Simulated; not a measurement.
# Li4Si2O6, r2SCAN: a self-consistent calculation at fixed positions

Program: an electronic-structure code (development build), plane waves with its own PAW datasets. The cell is strained, with displaced atoms. It was generated, and needn't be a real material.

## Input

Lengths are in Å, energies in eV and positions fractional. Keys for the starting density, mixing and convergence are left out.

```yaml
crystal:
  lattice:
    - [0.003705, 5.379894, -0.03459]
    - [4.689109, -2.686727, 0.024914]
    - [-0.007541, 0.029758, -4.632992]
  atoms:
    - { symbol: Li, position: [0.508861, 0.340185, 0.001338] }
    - { symbol: Li, position: [0.47262, 0.650646, 0.509757] }
    - { symbol: Li, position: [0.166715, 0.642577, 7.5e-05] }
    - { symbol: Li, position: [0.82458, 0.345548, 0.511543] }
    - { symbol: Si, position: [0.172247, 0.997577, 0.503481] }
    - { symbol: Si, position: [0.819953, 0.000367, 0.005478] }
    - { symbol: O, position: [0.460013, 0.296998, 0.584815] }
    - { symbol: O, position: [0.545505, 0.711556, 0.098613] }
    - { symbol: O, position: [0.167759, 0.716533, 0.586132] }
    - { symbol: O, position: [0.841672, 0.296542, 0.081724] }
    - { symbol: O, position: [0.116651, 0.003398, 0.152429] }
    - { symbol: O, position: [0.882369, 0.000267, 0.654768] }
kpoints:
  mp_grid: { grid: [4, 4, 4], shift: [0.0, 0.0, 0.0] }
magnetization:
  spin_polarized: false
scf:
  occupations: { method: fermi_dirac }
  lower_state_search: "off"
hamiltonian:
  pseudopotentials: { kind: paw }
  xc: r2scan
basis:
  ecutwfc: 500
```

## Result

- Free energy: -5527.2263 eV per cell, -460.6022 eV per atom (its zero depends on the PAW datasets)
- Energy extrapolated to zero smearing: -5527.2263 eV per cell
- Valence electrons: 56
- k-points at the start of the run: 36
- Spin: not polarised

Electrons near each atom are the smooth valence density's integral over a sphere (radii in Å: Li 1.40, Si 1.40, O 0.95). The spheres may overlap, only waves up to 11 Å⁻¹ are summed, and the values aren't ionic charges.

| Atom | Electrons |
|---|---|
| Li 1 | 3.54 |
| Li 2 | 3.74 |
| Li 3 | 3.67 |
| Li 4 | 3.57 |
| Si 5 | 7.15 |
| Si 6 | 7.19 |
| O 7 | 5.88 |
| O 8 | 5.90 |
| O 9 | 5.93 |
| O 10 | 5.91 |
| O 11 | 5.96 |
| O 12 | 5.97 |

Long-wave Fourier components of the smooth valence density, as the integral over the cell of the density times exp(-iG·r), in electrons:

| h k l | d, Å | Re | Im |
|---|---|---|---|
| 0 1 0 | 4.691 | 4.01 | -0.09 |
| 1 0 0 | 4.670 | 2.59 | -0.12 |
| 1 -1 0 | 4.664 | 2.58 | 0.18 |
| 0 0 1 | 4.633 | -0.11 | 0.03 |
| 1 -1 1 | 3.308 | 0.62 | 4.63 |
| 1 0 1 | 3.305 | 0.88 | 4.99 |
| 0 1 -1 | 3.302 | -0.35 | -0.48 |
| 0 1 1 | 3.291 | 0.25 | -0.46 |
| 1 0 -1 | 3.273 | 0.31 | 4.48 |
| 1 -1 -1 | 3.266 | -0.84 | 5.31 |
| 1 1 0 | 2.705 | 16.6 | -0.17 |
| 1 -2 0 | 2.702 | 16.7 | 0.26 |
| 2 -1 0 | 2.690 | -15.0 | 0.03 |
| 0 2 0 | 2.345 | -7.27 | 0.59 |

This state isn't known to be the ground state.
